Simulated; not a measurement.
# SrSb2Cd2, revPBE: a self-consistent calculation at fixed positions

Program: an electronic-structure code (development build), plane waves with its own PAW datasets. The cell is a known structure type with other elements put in, then strained and with its atoms displaced. It was generated, and needn't be a real material.

## Input

Lengths are in Å, energies in eV and positions fractional. Keys for the starting density, mixing and convergence are left out.

```yaml
crystal:
  lattice:
    - [0.190284, 4.908613, 0.02797]
    - [4.710499, 0.190284, 0.08154]
    - [2.34641, 2.51378, -6.310423]
  atoms:
    - { symbol: Sr, position: [0.984161, 0.00227, 0.01306] }
    - { symbol: Sb, position: [0.39142, 0.372733, 0.232403] }
    - { symbol: Sb, position: [0.606876, 0.607126, 0.790778] }
    - { symbol: Cd, position: [0.736677, 0.263242, 0.511502] }
    - { symbol: Cd, position: [0.23779, 0.753955, 0.505811] }
kpoints:
  mp_grid: { grid: [4, 4, 3], shift: [0.0, 0.0, 0.0] }
magnetization:
  spin_polarized: false
scf:
  occupations: { method: fermi_dirac }
  lower_state_search: "off"
hamiltonian:
  pseudopotentials: { kind: paw }
  xc: revpbe
basis:
  ecutwfc: 420
```

## Result

- Free energy: -33052.4690 eV per cell, -6610.4938 eV per atom (its zero depends on the PAW datasets)
- Energy extrapolated to zero smearing: -33052.4439 eV per cell
- Valence electrons: 80
- k-points at the start of the run: 26
- Spin: not polarised

Electrons near each atom are the smooth valence density's integral over a sphere (radii in Å: Sr 1.40, Sb 1.40, Cd 1.40). The spheres may overlap, only waves up to 11 Å⁻¹ are summed, and the values aren't ionic charges.

| Atom | Electrons |
|---|---|
| Sr 1 | 7.97 |
| Sb 2 | 13.18 |
| Sb 3 | 13.17 |
| Cd 4 | 18.71 |
| Cd 5 | 18.71 |

Long-wave Fourier components of the smooth valence density, as its integral over the cell times exp(-iG·r), in electrons:

| h k l | d, Å | Re | Im |
|---|---|---|---|
| 0 0 1 | 6.362 | -23.4 | 0.97 |
| 1 0 0 | 4.584 | -11.7 | 0.57 |
| 1 0 1 | 4.556 | -11.4 | 1.30 |
| 0 1 0 | 4.455 | -11.4 | -1.13 |
| 0 1 1 | 4.361 | -10.2 | -0.62 |
| 1 1 1 | 3.532 | -4.07 | 0.77 |
| 1 -1 0 | 3.264 | -4.34 | -4.32 |
| 1 0 -1 | 3.221 | 14.4 | 1.68 |
| 0 1 -1 | 3.201 | 15.0 | 1.67 |
| 1 0 2 | 3.191 | 15.1 | -1.66 |
| 0 0 2 | 3.181 | 15.3 | -1.29 |
| 1 1 0 | 3.130 | 35.3 | 1.33 |
| 0 1 2 | 3.098 | 11.1 | -1.23 |
| 1 1 2 | 3.047 | 35.4 | -2.90 |

This state isn't known to be the ground state.
